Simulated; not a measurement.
# Gd2O6H6, PBE: a self-consistent calculation at fixed positions

Program: an electronic-structure code (development build), plane waves with its own PAW datasets. The cell is strained, with displaced atoms. It was generated, and needn't be a real material.

## Input

Lengths are in Å, energies in eV and positions fractional. Keys for the starting density, mixing and convergence are left out.

```yaml
crystal:
  lattice:
    - [3.18088, 5.374246, -0.093711]
    - [-3.189789, 5.37939, 0.022508]
    - [-0.066523, -0.023531, 3.549244]
  atoms:
    - { symbol: Gd, position: [0.661206, 0.657433, 0.218444] }
    - { symbol: Gd, position: [0.334509, 0.321834, 0.749104] }
    - { symbol: O, position: [0.591033, 0.074296, 0.243719] }
    - { symbol: O, position: [0.889473, 0.683974, 0.769578] }
    - { symbol: O, position: [0.28915, 0.625349, 0.292246] }
    - { symbol: O, position: [0.408002, 0.899199, 0.754445] }
    - { symbol: O, position: [0.089041, 0.314471, 0.220687] }
    - { symbol: O, position: [0.681605, 0.418637, 0.720951] }
    - { symbol: H, position: [0.74622, 0.095097, 0.21344] }
    - { symbol: H, position: [0.919284, 0.851904, 0.756062] }
    - { symbol: H, position: [0.165884, 0.75341, 0.270749] }
    - { symbol: H, position: [0.258142, 0.913922, 0.768845] }
    - { symbol: H, position: [0.09068, 0.171694, 0.249514] }
    - { symbol: H, position: [0.835766, 0.245829, 0.772121] }
kpoints:
  mp_grid: { grid: [4, 4, 5], shift: [0.0, 0.5, 0.5] }
magnetization:
  spin_polarized: false
scf:
  occupations: { method: fermi_dirac }
  lower_state_search: "off"
hamiltonian:
  pseudopotentials: { kind: paw }
  xc: pbe
basis:
  ecutwfc: 420
```

## Result

- Free energy: -22156.9452 eV per cell, -1582.6389 eV per atom (its zero depends on the PAW datasets)
- Energy extrapolated to zero smearing: -22156.1718 eV per cell
- Valence electrons: 78
- k-points at the start of the run: 40
- Spin: not polarised

Electrons near each atom are the smooth valence density's integral over a sphere (radii in Å: Gd 1.40, O 0.95, H 0.66). The spheres may overlap, only waves up to 11 Å⁻¹ are summed, and the values aren't ionic charges.

| Atom | Electrons |
|---|---|
| Gd 1 | 15.96 |
| Gd 2 | 15.81 |
| O 3 | 5.78 |
| O 4 | 5.70 |
| O 5 | 6.02 |
| O 6 | 5.95 |
| O 7 | 5.95 |
| O 8 | 5.80 |
| H 9 | 0.89 |
| H 10 | 0.72 |
| H 11 | 1.62 |
| H 12 | 1.27 |
| H 13 | 1.29 |
| H 14 | 0.87 |

Long-wave Fourier components of the smooth valence density, as its integral over the cell times exp(-iG·r), in electrons:

| h k l | d, Å | Re | Im |
|---|---|---|---|
| 0 1 0 | 5.484 | -16.3 | 1.03 |
| 1 0 0 | 5.474 | -17.4 | -0.07 |
| 1 1 0 | 5.377 | -17.3 | -2.68 |
| 0 0 1 | 3.547 | 2.14 | 0.32 |
| 1 -1 0 | 3.184 | 11.1 | -0.78 |
| 1 2 0 | 3.126 | 11.6 | 5.05 |
| 2 1 0 | 3.121 | 12.8 | 0.77 |
| 1 0 -1 | 3.031 | -8.43 | 3.39 |
| 0 1 1 | 3.013 | 10.4 | 0.94 |
| 1 1 -1 | 2.979 | 5.45 | -0.96 |
| 0 1 -1 | 2.945 | -9.53 | 0.87 |
| 1 1 1 | 2.943 | -12.8 | -3.51 |
| 1 0 1 | 2.926 | 8.98 | 1.27 |
| 0 2 0 | 2.742 | -10.8 | -1.27 |

This state isn't known to be the ground state.
